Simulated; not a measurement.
# F6VHf, PBE +U: a self-consistent calculation at fixed positions

Program: an electronic-structure code (development build), plane waves with its own PAW datasets. The cell is strained, with displaced atoms. It was generated, and needn't be a real material.

## Input

Lengths are in Å, energies in eV and positions fractional. Keys for the starting density, mixing and convergence are left out.

```yaml
crystal:
  lattice:
    - [0.096093, 4.128704, 3.831815]
    - [3.995378, 0.111558, 3.81635]
    - [4.019454, 4.137315, 0.087482]
  atoms:
    - { symbol: F, position: [0.236755, 0.238235, 0.762736] }
    - { symbol: F, position: [0.76202, 0.722049, 0.259293] }
    - { symbol: F, position: [0.749851, 0.243749, 0.252973] }
    - { symbol: F, position: [0.244471, 0.770004, 0.738082] }
    - { symbol: F, position: [0.230559, 0.779091, 0.238988] }
    - { symbol: F, position: [0.753845, 0.252366, 0.753136] }
    - { symbol: V, position: [0.493135, 0.506148, 0.501497] }
    - { symbol: Hf, position: [0.99567, 0.99105, 0.006584] }
kpoints:
  mp_grid: { grid: [4, 4, 4], shift: [0.0, 0.0, 0.0] }
magnetization:
  spin_polarized: true
scf:
  occupations: { method: fermi_dirac }
hamiltonian:
  pseudopotentials: { kind: paw }
  xc: pbe
  hubbard:
    projectors: all-electron-ortho-atomic
    sites: [{ species: V, l: d, u_eff: 2.06 }]
basis:
  ecutwfc: 420
```

## Result

- Free energy: -23491.8908 eV per cell, -2936.4863 eV per atom (its zero depends on the PAW datasets)
- Energy extrapolated to zero smearing: -23491.8908 eV per cell
- Valence electrons: 81
- k-points at the start of the run: 36
- Spin: collinear
- Total spin moment of the cell: about 3.0 μB

Electrons near each atom are the smooth valence density's integral over a sphere (radii in Å: F 0.96, V 1.40, Hf 1.40). The spheres may overlap, only waves up to 11 Å⁻¹ are summed, and the values aren't ionic charges. The spin moments are the program's own, from other spheres that don't overlap.

| Atom | Electrons | Spin moment, μB |
|---|---|---|
| F 1 | 6.87 | 0.01 |
| F 2 | 6.88 | 0.01 |
| F 3 | 6.79 | 0.01 |
| F 4 | 6.81 | 0.01 |
| F 5 | 6.80 | 0.00 |
| F 6 | 6.76 | 0.01 |
| V 7 | 12.73 | 2.00 |
| Hf 8 | 25.15 | 0.01 |

Eigenvalues of the Hubbard occupation matrices (spin up; spin down):

- V 7 3d: 0.11 0.14 0.98 0.98 0.99; 0.03 0.04 0.04 0.09 0.12

Long-wave Fourier components of the smooth valence density, as its integral over the cell times exp(-iG·r), in electrons:

| h k l | d, Å | Re | Im |
|---|---|---|---|
| 1 1 1 | 4.654 | 11.7 | 0.94 |
| 0 0 1 | 4.515 | 10.8 | -0.76 |
| 1 0 0 | 4.508 | 12.9 | 0.20 |
| 0 1 0 | 4.487 | 12.1 | 1.29 |
| 1 0 1 | 4.075 | 42.4 | -1.10 |
| 0 1 1 | 3.958 | 41.8 | -0.22 |
| 1 1 0 | 3.779 | 41.2 | -0.81 |
| 1 1 2 | 2.882 | 14.3 | -0.54 |
| 2 1 1 | 2.807 | 14.1 | 0.75 |
| 1 -1 0 | 2.798 | 14.1 | -3.28 |
| 1 2 1 | 2.758 | 13.9 | -1.53 |
| 0 1 -1 | 2.736 | 13.9 | -0.11 |
| 1 0 -1 | 2.709 | 13.6 | 1.13 |
| 2 1 2 | 2.476 | 6.76 | 0.13 |

This state isn't known to be the ground state.
